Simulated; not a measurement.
# S2Mn, ωPBEh: a self-consistent calculation at fixed positions

Program: an electronic-structure code (development build), plane waves with its own PAW datasets. The cell is a known structure type with other elements put in, at an estimated volume. It was generated, and needn't be a real material.

## Input

Lengths are in Å, energies in eV and positions fractional. Keys for the starting density, mixing and convergence are left out.

```yaml
crystal:
  lattice:
    - [6.214444, 0.0, 0.0]
    - [-0.842363, 3.124115, 0.0]
    - [-0.842363, 1.448491, 2.768024]
  atoms:
    - { symbol: S, position: [0.75, 0.25, 0.25] }
    - { symbol: S, position: [0.25, 0.75, 0.75] }
    - { symbol: Mn, position: [0.0, 0.0, 0.0] }
kpoints:
  mp_grid: { grid: [2, 4, 4], shift: [0, 0, 0] }
magnetization:
  spin_polarized: false
scf:
  occupations: { method: methfessel_paxton, width: 0.1182 }
hamiltonian:
  pseudopotentials: { kind: paw }
  xc: wpbeh
basis:
  ecutwfc: 420
```

## Result

The hybrid ran on the mesh above. Its free energy and density were then corrected to a 3×6×6 mesh, by adding the change that a PBE run showed between the two meshes.

- Free energy: -5703.9393 eV per cell, -1901.3131 eV per atom (its zero depends on the PAW datasets)
- Valence electrons: 27
- k-points at the start of the run: 14
- Spin: not polarised

Electrons near each atom are the smooth valence density's integral over a sphere (radii in Å: S 1.32, Mn 1.40). The spheres may overlap, only waves up to 11 Å⁻¹ are summed, and the values aren't ionic charges.

| Atom | Electrons |
|---|---|
| S 1 | 5.24 |
| S 2 | 5.24 |
| Mn 3 | 14.67 |

Long-wave Fourier components of the smooth valence density, as its integral over the cell times exp(-iG·r), in electrons:

| h k l | d, Å | Re | Im |
|---|---|---|---|
| 1 0 0 | 5.927 | 13.4 | 0.00 |
| 2 0 0 | 2.963 | 5.34 | 0.00 |
| 0 1 0 | 2.768 | 9.77 | 0.00 |
| 0 0 1 | 2.768 | 9.77 | 0.00 |
| 1 -1 -1 | 2.768 | 9.77 | 0.00 |
| 0 1 1 | 2.673 | 5.43 | 0.00 |
| 1 0 -1 | 2.673 | 5.43 | 0.00 |
| 1 -1 0 | 2.673 | 5.43 | 0.00 |
| 1 0 1 | 2.370 | 11.7 | 0.00 |
| 1 1 0 | 2.370 | 11.7 | 0.00 |
| 2 -1 -1 | 2.370 | 11.7 | 0.00 |
| 2 -1 0 | 2.201 | 8.14 | 0.00 |
| 2 0 -1 | 2.201 | 8.14 | 0.00 |
| 1 1 1 | 2.201 | 8.14 | 0.00 |

A later search on this cell and these settings reached a state 75 meV per atom lower, so the state above isn't the ground state.
